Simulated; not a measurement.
# F2In2O6, a composed functional: a self-consistent calculation at fixed positions

Program: an electronic-structure code (development build), plane waves with its own PAW datasets. The cell is a known structure type with other elements put in, then strained and with its atoms displaced. It was generated, and needn't be a real material.

## Input

Lengths are in Å, energies in eV and positions fractional. Keys for the starting density, mixing and convergence are left out.

```yaml
crystal:
  lattice:
    - [5.5603, 0.012615, 0.274715]
    - [2.768207, -5.427897, 0.053362]
    - [-0.272015, -0.087852, -5.62662]
  atoms:
    - { symbol: F, position: [0.330853, 0.350406, 0.99865] }
    - { symbol: F, position: [0.675134, 0.65536, 0.99775] }
    - { symbol: In, position: [0.187216, 0.624144, 0.497054] }
    - { symbol: In, position: [0.807898, 0.378088, 0.497248] }
    - { symbol: O, position: [0.504244, 0.493576, 0.748511] }
    - { symbol: O, position: [0.996419, 0.503609, 0.250359] }
    - { symbol: O, position: [0.503945, 0.497424, 0.250281] }
    - { symbol: O, position: [0.995409, 0.502525, 0.750101] }
    - { symbol: O, position: [0.009199, 0.995083, 0.499721] }
    - { symbol: O, position: [0.508051, 0.997339, 0.999644] }
kpoints:
  mp_grid: { grid: [3, 2, 2], shift: [0, 0, 0] }
magnetization:
  spin_polarized: false
scf:
  occupations: { method: cold, width: 0.2241 }
hamiltonian:
  pseudopotentials: { kind: paw }
  xc:
    exchange: pbe
    correlation: pbe
    exx: { coeff: 0.108, omega: 0.316 }
basis:
  ecutwfc: 420
```

## Result

The hybrid ran on the mesh above. Its free energy and density were then corrected to a 4×4×3 mesh, by adding the change that a PBE run showed between the two meshes.

- Free energy: -16192.5000 eV per cell, -1619.2500 eV per atom (its zero depends on the PAW datasets)
- Valence electrons: 76
- k-points at the start of the run: 8
- Spin: not polarised

Electrons near each atom are the smooth valence density's integral over a sphere (radii in Å: F 0.96, In 1.40, O 0.95). The spheres may overlap, only waves up to 11 Å⁻¹ are summed, and the values aren't ionic charges.

| Atom | Electrons |
|---|---|
| F 1 | 6.37 |
| F 2 | 6.37 |
| In 3 | 11.89 |
| In 4 | 11.90 |
| O 5 | 5.44 |
| O 6 | 5.46 |
| O 7 | 5.47 |
| O 8 | 5.43 |
| O 9 | 5.55 |
| O 10 | 5.09 |

Long-wave Fourier components of the smooth valence density, as its integral over the cell times exp(-iG·r), in electrons:

| h k l | d, Å | Re | Im |
|---|---|---|---|
| 0 0 1 | 5.604 | -8.43 | -0.24 |
| 0 1 0 | 5.432 | -33.2 | 0.39 |
| 1 0 0 | 4.940 | 1.78 | 0.71 |
| 1 1 0 | 4.931 | 2.29 | 0.27 |
| 0 1 1 | 3.962 | 6.19 | 0.12 |
| 1 0 -1 | 3.906 | -22.0 | 0.73 |
| 1 1 -1 | 3.844 | -22.1 | 0.63 |
| 0 1 -1 | 3.842 | 5.79 | -0.23 |
| 1 1 1 | 3.575 | -21.4 | 0.23 |
| 1 0 1 | 3.533 | -21.2 | 0.32 |
| 1 -1 0 | 3.034 | -3.18 | -1.30 |
| 1 2 0 | 3.028 | -3.31 | -0.89 |
| 0 0 2 | 2.802 | 15.7 | 0.73 |
| 2 1 0 | 2.770 | 15.4 | -0.97 |

This state isn't known to be the ground state.
